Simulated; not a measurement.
# Bi2Ag2K4, PBEsol: a self-consistent calculation at fixed positions

Program: an electronic-structure code (development build), plane waves with its own PAW datasets. The cell is a known structure type with other elements put in, at an estimated volume, with no exact symmetry. It was generated, and needn't be a real material.

## Input

Lengths are in Å, energies in eV and positions fractional. Keys for the starting density, mixing and convergence are left out.

```yaml
crystal:
  lattice:
    - [5.2212005, 3.97804543, 0.14551022]
    - [5.21813467, -3.97418262, 0.12871118]
    - [-0.16437662, -0.01268909, -6.2712233]
  atoms:
    - { symbol: Bi, position: [0.227603, 0.80202, 0.763752] }
    - { symbol: Bi, position: [0.761171, 0.251383, 0.259176] }
    - { symbol: Ag, position: [0.491802, 0.47911, 0.020122] }
    - { symbol: Ag, position: [0.511581, 0.48523, 0.508277] }
    - { symbol: K, position: [0.659587, 0.972434, 0.730616] }
    - { symbol: K, position: [0.310621, 0.037203, 0.203776] }
    - { symbol: K, position: [0.933846, 0.696328, 0.277507] }
    - { symbol: K, position: [0.0291, 0.321855, 0.798081] }
kpoints:
  mp_grid: { grid: [3, 3, 3], shift: [0.5, 0.0, 0.0] }
magnetization:
  spin_polarized: false
scf:
  occupations: { method: fermi_dirac }
  lower_state_search: "off"
hamiltonian:
  pseudopotentials: { kind: paw }
  xc: pbesol
basis:
  ecutwfc: 420
```

## Result

- Free energy: -45594.1121 eV per cell, -5699.2640 eV per atom (its zero depends on the PAW datasets)
- Energy extrapolated to zero smearing: -45594.1112 eV per cell
- Valence electrons: 104
- k-points at the start of the run: 14
- Spin: not polarised

Electrons near each atom are the smooth valence density's integral over a sphere (radii in Å: Bi 1.40, Ag 1.40, K 1.40). The spheres may overlap, only waves up to 11 Å⁻¹ are summed, and the values aren't ionic charges.

| Atom | Electrons |
|---|---|
| Bi 1 | 12.98 |
| Bi 2 | 13.16 |
| Ag 3 | 18.15 |
| Ag 4 | 18.13 |
| K 5 | 7.85 |
| K 6 | 7.87 |
| K 7 | 7.85 |
| K 8 | 7.85 |

Long-wave Fourier components of the smooth valence density, as the integral over the cell of the density times exp(-iG·r), in electrons:

| h k l | d, Å | Re | Im |
|---|---|---|---|
| 1 0 0 | 6.325 | -24.1 | 1.46 |
| 0 1 0 | 6.322 | -21.1 | -4.61 |
| 0 0 1 | 6.265 | 2.45 | -1.23 |
| 1 1 0 | 5.214 | 38.6 | -0.93 |
| 1 0 -1 | 4.531 | -13.6 | -7.81 |
| 0 1 -1 | 4.515 | 13.7 | -6.98 |
| 0 1 1 | 4.388 | -11.3 | 2.02 |
| 1 0 1 | 4.375 | 14.8 | -5.71 |
| 1 1 -1 | 4.115 | -2.22 | -0.73 |
| 1 -1 0 | 3.976 | 5.57 | -8.30 |
| 1 1 1 | 3.908 | 0.30 | -3.28 |
| 1 -1 -1 | 3.363 | 15.6 | 4.37 |
| 1 -1 1 | 3.351 | -16.8 | -2.11 |
| 2 1 0 | 3.186 | -38.0 | -4.59 |

This state isn't known to be the ground state.
